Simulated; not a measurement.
# V2I2Cl6N2, PBE +U: a self-consistent calculation at fixed positions

Program: an electronic-structure code (development build), plane waves with its own PAW datasets. The cell is disordered. It was generated, and needn't be a real material.

## Input

Lengths are in Å, energies in eV and positions fractional. Keys for the starting density, mixing and convergence are left out.

```yaml
crystal:
  lattice:
    - [6.941517, 1.632586, -0.396926]
    - [-0.55, 5.90122, -0.137137]
    - [0.319659, 0.430798, 7.413229]
  atoms:
    - { symbol: V, position: [0.315871, 0.36218, 0.491802] }
    - { symbol: V, position: [0.318934, 0.216071, 0.959589] }
    - { symbol: I, position: [0.04266, 0.653946, 0.165877] }
    - { symbol: I, position: [0.617894, 0.910046, 0.629397] }
    - { symbol: Cl, position: [0.958405, 0.993846, 0.852026] }
    - { symbol: Cl, position: [0.90691, 0.20639, 0.490456] }
    - { symbol: Cl, position: [0.668323, 0.56083, 0.338391] }
    - { symbol: Cl, position: [0.769497, 0.437766, 0.809878] }
    - { symbol: Cl, position: [0.204159, 0.875439, 0.567314] }
    - { symbol: Cl, position: [0.643924, 0.809335, 0.025391] }
    - { symbol: "N", position: [0.945295, 0.619656, 0.552028] }
    - { symbol: "N", position: [0.319214, 0.704766, 0.87654] }
  symmetry: { detect: false, time_reversal: true }
kpoints:
  mp_grid: { grid: [3, 3, 3], shift: [0.5, 0.0, 0.0] }
magnetization:
  spin_polarized: true
scf:
  occupations: { method: fermi_dirac, width: 0.0214 }
  lower_state_search: "off"
hamiltonian:
  pseudopotentials: { kind: paw }
  xc: pbe
  hubbard:
    projectors: all-electron-ortho-atomic
    sites: [{ species: V, l: d, u_eff: 1.4 }]
basis:
  ecutwfc: 420
```

## Result

- Free energy: -28078.3549 eV per cell, -2339.8629 eV per atom (its zero depends on the PAW datasets)
- Energy extrapolated to zero smearing: -28078.3502 eV per cell
- Valence electrons: 112
- k-points at the start of the run: 14
- Spin: collinear
- Total spin moment of the cell: about -3.9 μB

Electrons near each atom are the smooth valence density's integral over a sphere (radii in Å: V 1.40, I 1.40, Cl 1.28, N 1.02). The spheres may overlap, only waves up to 11 Å⁻¹ are summed, and the values aren't ionic charges. The spin moments are the program's own, from other spheres that don't overlap.

| Atom | Electrons | Spin moment, μB |
|---|---|---|
| V 1 | 11.35 | -2.91 |
| V 2 | 11.36 | -3.04 |
| I 3 | 14.89 | -0.07 |
| I 4 | 14.86 | -0.12 |
| Cl 5 | 6.06 | -0.20 |
| Cl 6 | 6.05 | 0.01 |
| Cl 7 | 6.05 | 0.06 |
| Cl 8 | 6.03 | -0.28 |
| Cl 9 | 6.06 | -0.02 |
| Cl 10 | 6.05 | 0.00 |
| N 11 | 4.15 | 1.64 |
| N 12 | 4.14 | 1.78 |

Long-wave Fourier components of the smooth valence density, as its integral over the cell times exp(-iG·r), in electrons:

| h k l | d, Å | Re | Im |
|---|---|---|---|
| 0 0 1 | 7.429 | -7.20 | 11.7 |
| 1 0 0 | 7.073 | 3.19 | -2.03 |
| 0 1 0 | 5.868 | -2.56 | 11.8 |
| 1 0 -1 | 5.135 | 8.90 | 6.18 |
| 1 0 1 | 5.111 | -0.74 | -17.3 |
| 1 1 0 | 4.860 | -21.1 | 11.2 |
| 0 1 1 | 4.676 | 5.37 | 22.5 |
| 0 1 -1 | 4.537 | -4.77 | -14.7 |
| 1 -1 0 | 4.237 | 4.21 | -1.49 |
| 1 1 1 | 4.109 | 6.51 | 1.87 |
| 1 1 -1 | 4.026 | -9.50 | 0.79 |
| 1 -1 -1 | 3.721 | 11.6 | -12.9 |
| 0 0 2 | 3.715 | 19.0 | -7.83 |
| 1 -1 1 | 3.641 | -9.77 | -9.03 |

This state isn't known to be the ground state.
